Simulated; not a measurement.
# Cu5Dy, HSE06: a self-consistent calculation at fixed positions

Program: an electronic-structure code (development build), plane waves with its own PAW datasets. The cell matches entry 1524135 of the Crystallography Open Database, at 1.013 times its volume per atom.

## Input

Lengths are in Å, energies in eV and positions fractional. Keys for the starting density, mixing and convergence are left out.

```yaml
crystal:
  lattice:
    - [0.0, 3.52880222, 3.52880222]
    - [3.52880222, 0.0, 3.52880222]
    - [3.52880222, 3.52880222, 0.0]
  atoms:
    - { symbol: Cu, position: [0.625, 0.625, 0.625], spin: 1.0 }
    - { symbol: Cu, position: [0.125, 0.625, 0.625], spin: 1.0 }
    - { symbol: Cu, position: [0.625, 0.625, 0.125], spin: 1.0 }
    - { symbol: Cu, position: [0.625, 0.125, 0.625], spin: 1.0 }
    - { symbol: Dy, position: [0.0, 0.0, 0.0], spin: 5.0 }
    - { symbol: Cu, position: [0.25, 0.25, 0.25], spin: 1.0 }
kpoints:
  mp_grid: { grid: [5, 5, 5], shift: [0, 0, 0] }
magnetization:
  spin_polarized: true
scf:
  occupations: { method: cold, width: 0.0978 }
hamiltonian:
  pseudopotentials: { kind: paw }
  xc: hse06
basis:
  ecutwfc: 420
```

## Result

- Free energy: -43728.0548 eV per cell, -7288.0091 eV per atom (its zero depends on the PAW datasets)
- Energy extrapolated to zero smearing: -43728.0534 eV per cell
- Valence electrons: 115
- k-points at the start of the run: 10
- Spin: collinear
- Total spin moment of the cell: about 6.0 μB

Electrons near each atom are the smooth valence density's integral over a sphere (radii in Å: Cu 1.40, Dy 1.40). The spheres may overlap, only waves up to 11 Å⁻¹ are summed, and the values aren't ionic charges. The spin moments are the program's own, from other spheres that don't overlap.

| Atom | Electrons | Spin moment, μB |
|---|---|---|
| Cu 1 | 18.74 | 0.08 |
| Cu 2 | 18.74 | 0.08 |
| Cu 3 | 18.74 | 0.08 |
| Cu 4 | 18.74 | 0.08 |
| Dy 5 | 17.63 | 5.16 |
| Cu 6 | 18.24 | 0.06 |

Long-wave Fourier components of the smooth valence density, as its integral over the cell times exp(-iG·r), in electrons:

| h k l | d, Å | Re | Im |
|---|---|---|---|
| 0 1 0 | 4.075 | -8.12 | 6.76 |
| 1 0 0 | 4.075 | -8.12 | 6.76 |
| 0 0 1 | 4.075 | -8.12 | 6.76 |
| 1 1 1 | 4.075 | -8.12 | -6.76 |
| 0 1 1 | 3.529 | -1.79 | 0.00 |
| 1 0 1 | 3.529 | -1.79 | 0.00 |
| 1 1 0 | 3.529 | -1.79 | 0.00 |
| 0 1 -1 | 2.495 | 24.0 | 0.00 |
| 1 0 -1 | 2.495 | 24.0 | 0.00 |
| 1 -1 0 | 2.495 | 24.0 | 0.00 |
| 1 2 1 | 2.495 | 24.0 | 0.00 |
| 2 1 1 | 2.495 | 24.0 | 0.00 |
| 1 1 2 | 2.495 | 24.0 | 0.00 |
| 0 2 1 | 2.128 | 26.0 | 28.9 |

This state isn't known to be the ground state. A hybrid can settle in a wrong state on a partly filled d or f shell, so these values are doubtful.
